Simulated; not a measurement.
# Mn2As2V, PBE with spin-orbit coupling: a self-consistent calculation at fixed positions

Program: an electronic-structure code (development build), plane waves with its own PAW datasets. The cell is a known structure type with other elements put in, at an estimated volume. It was generated, and needn't be a real material.

## Input

Lengths are in Å, energies in eV and positions fractional. Keys for the starting density, mixing and convergence are left out.

```yaml
crystal:
  lattice:
    - [4.102143, 0.0, 0.0]
    - [-2.051072, 3.552562, 0.0]
    - [0.0, 0.0, 6.57704]
  atoms:
    - { symbol: Mn, position: [0.3333, 0.6667, 0.36944], spin: 4.5, spin_axis: [0.0, 0.0, 1.0] }
    - { symbol: Mn, position: [0.6667, 0.3333, 0.63056], spin: -4.5, spin_axis: [0.0, 0.0, 1.0] }
    - { symbol: As, position: [0.3333, 0.6667, 0.76793] }
    - { symbol: As, position: [0.6667, 0.3333, 0.23207] }
    - { symbol: V, position: [0.0, 0.0, 0.0], spin: 2, spin_axis: [0.0, 0.0, 1.0] }
kpoints:
  mp_grid: { grid: [5, 5, 3], shift: [0.0, 0.0, 0.0] }
magnetization:
  noncollinear: true
  spin_orbit: true
scf:
  occupations: { method: fermi_dirac }
hamiltonian:
  pseudopotentials: { kind: paw_fr }
  xc: pbe
basis:
  ecutwfc: 420
```

## Result

- Free energy: -20423.0177 eV per cell, -4084.6035 eV per atom (its zero depends on the PAW datasets)
- Energy extrapolated to zero smearing: -20422.9616 eV per cell
- Valence electrons: 73
- k-points at the start of the run: 40
- Spin: spinor wavefunctions
- Total spin moment of the cell: about (0.0, 0.0, 2.7) μB

Electrons near each atom are the smooth valence density's integral over a sphere (radii in Å: Mn 1.40, As 1.40, V 1.40). The spheres may overlap, only waves up to 11 Å⁻¹ are summed, and the values aren't ionic charges. The spin moments are the program's own, under a smooth weight round each atom that overlaps its neighbours', so an atom can show some of a neighbour's spin and they needn't add up to the total.

| Atom | Electrons | Spin moment (x, y, z), μB |
|---|---|---|
| Mn 1 | 14.21 | 0.00, 0.00, 3.45 |
| Mn 2 | 14.22 | 0.00, 0.00, -3.36 |
| As 3 | 14.25 | 0.00, 0.00, -0.05 |
| As 4 | 14.25 | 0.00, 0.00, 0.02 |
| V 5 | 11.74 | 0.00, 0.00, 2.15 |

Long-wave Fourier components of the smooth valence density, as its integral over the cell times exp(-iG·r), in electrons:

| h k l | d, Å | Re | Im |
|---|---|---|---|
| 0 0 1 | 6.577 | -3.99 | 0.02 |
| 1 0 0 | 3.553 | -13.2 | 0.01 |
| 0 1 0 | 3.553 | -13.2 | -0.01 |
| 1 -1 0 | 3.553 | -13.2 | -0.01 |
| 0 0 2 | 3.288 | -13.4 | -0.01 |
| 0 1 1 | 3.126 | 10.2 | 0.00 |
| 0 1 -1 | 3.126 | 19.0 | 0.00 |
| 1 0 1 | 3.126 | 19.0 | 0.00 |
| 1 0 -1 | 3.126 | 10.2 | 0.00 |
| 1 -1 1 | 3.126 | 10.3 | 0.00 |
| 1 -1 -1 | 3.126 | 19.0 | 0.00 |
| 0 1 2 | 2.413 | -2.71 | 0.00 |
| 0 1 -2 | 2.413 | 34.5 | 0.02 |
| 1 0 2 | 2.413 | 34.5 | -0.02 |

This state isn't known to be the ground state.
